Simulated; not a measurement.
# Eu2B2F8, a composed functional: a self-consistent calculation at fixed positions

Program: an electronic-structure code (development build), plane waves with its own PAW datasets. The cell is a known structure type with other elements put in, at an estimated volume. It was generated, and needn't be a real material.

## Input

Lengths are in Å, energies in eV and positions fractional. Keys for the starting density, mixing and convergence are left out.

```yaml
crystal:
  lattice:
    - [3.64774782, 3.34101205, 0.0]
    - [3.64774782, -3.34101205, 0.0]
    - [0.0, 0.0, -7.24726236]
  atoms:
    - { symbol: Eu, position: [0.6552, 0.3448, 0.75] }
    - { symbol: Eu, position: [0.3448, 0.6552, 0.25] }
    - { symbol: B, position: [0.1608, 0.8392, 0.75] }
    - { symbol: B, position: [0.8392, 0.1608, 0.25] }
    - { symbol: F, position: [0.292, 0.708, 0.9154] }
    - { symbol: F, position: [0.708, 0.292, 0.4154] }
    - { symbol: F, position: [0.708, 0.292, 0.0846] }
    - { symbol: F, position: [0.292, 0.708, 0.5846] }
    - { symbol: F, position: [0.1956, 0.1332, 0.75] }
    - { symbol: F, position: [0.8044, 0.8668, 0.25] }
    - { symbol: F, position: [0.1332, 0.1956, 0.25] }
    - { symbol: F, position: [0.8668, 0.8044, 0.75] }
kpoints:
  mp_grid: { grid: [4, 4, 3], shift: [0.0, 0.0, 0.0] }
magnetization:
  spin_polarized: false
scf:
  occupations: { method: gaussian, width: 0.0142 }
  lower_state_search: standard
hamiltonian:
  pseudopotentials: { kind: paw }
  xc: { exchange: r2scan, correlation: pbe }
basis:
  ecutwfc: 500
```

## Result

- Free energy: -24342.8831 eV per cell, -2028.5736 eV per atom (its zero depends on the PAW datasets)
- Energy extrapolated to zero smearing: -24342.8814 eV per cell
- Valence electrons: 96
- k-points at the start of the run: 26 (the crystal's symmetry wasn't imposed)
- Spin: not polarised

Electrons near each atom are the smooth valence density's integral over a sphere (radii in Å: Eu 1.40, B 1.15, F 0.96). The spheres may overlap, only waves up to 11 Å⁻¹ are summed, and the values aren't ionic charges.

| Atom | Electrons |
|---|---|
| Eu 1 | 14.88 |
| Eu 2 | 14.88 |
| B 3 | 4.68 |
| B 4 | 4.68 |
| F 5 | 6.83 |
| F 6 | 6.83 |
| F 7 | 6.83 |
| F 8 | 6.83 |
| F 9 | 6.82 |
| F 10 | 6.82 |
| F 11 | 6.82 |
| F 12 | 6.82 |

Long-wave Fourier components of the smooth valence density, as its integral over the cell times exp(-iG·r), in electrons:

| h k l | d, Å | Re | Im |
|---|---|---|---|
| 0 1 0 | 4.928 | -6.69 | 0.00 |
| 1 0 0 | 4.928 | -6.69 | 0.00 |
| 0 1 1 | 4.075 | 3.01 | 0.00 |
| 0 1 -1 | 4.075 | -2.98 | 0.00 |
| 1 0 1 | 4.075 | -3.01 | 0.00 |
| 1 0 -1 | 4.075 | 2.98 | 0.00 |
| 1 1 0 | 3.648 | 37.7 | 0.00 |
| 0 0 2 | 3.624 | -37.4 | 0.00 |
| 1 -1 0 | 3.341 | -7.65 | 0.00 |
| 1 -1 1 | 3.034 | 23.2 | 0.00 |
| 1 -1 -1 | 3.034 | -23.2 | 0.00 |
| 0 1 2 | 2.919 | -3.75 | 0.00 |
| 0 1 -2 | 2.919 | -3.76 | 0.00 |
| 1 0 2 | 2.919 | -3.75 | 0.00 |

This state isn't known to be the ground state.
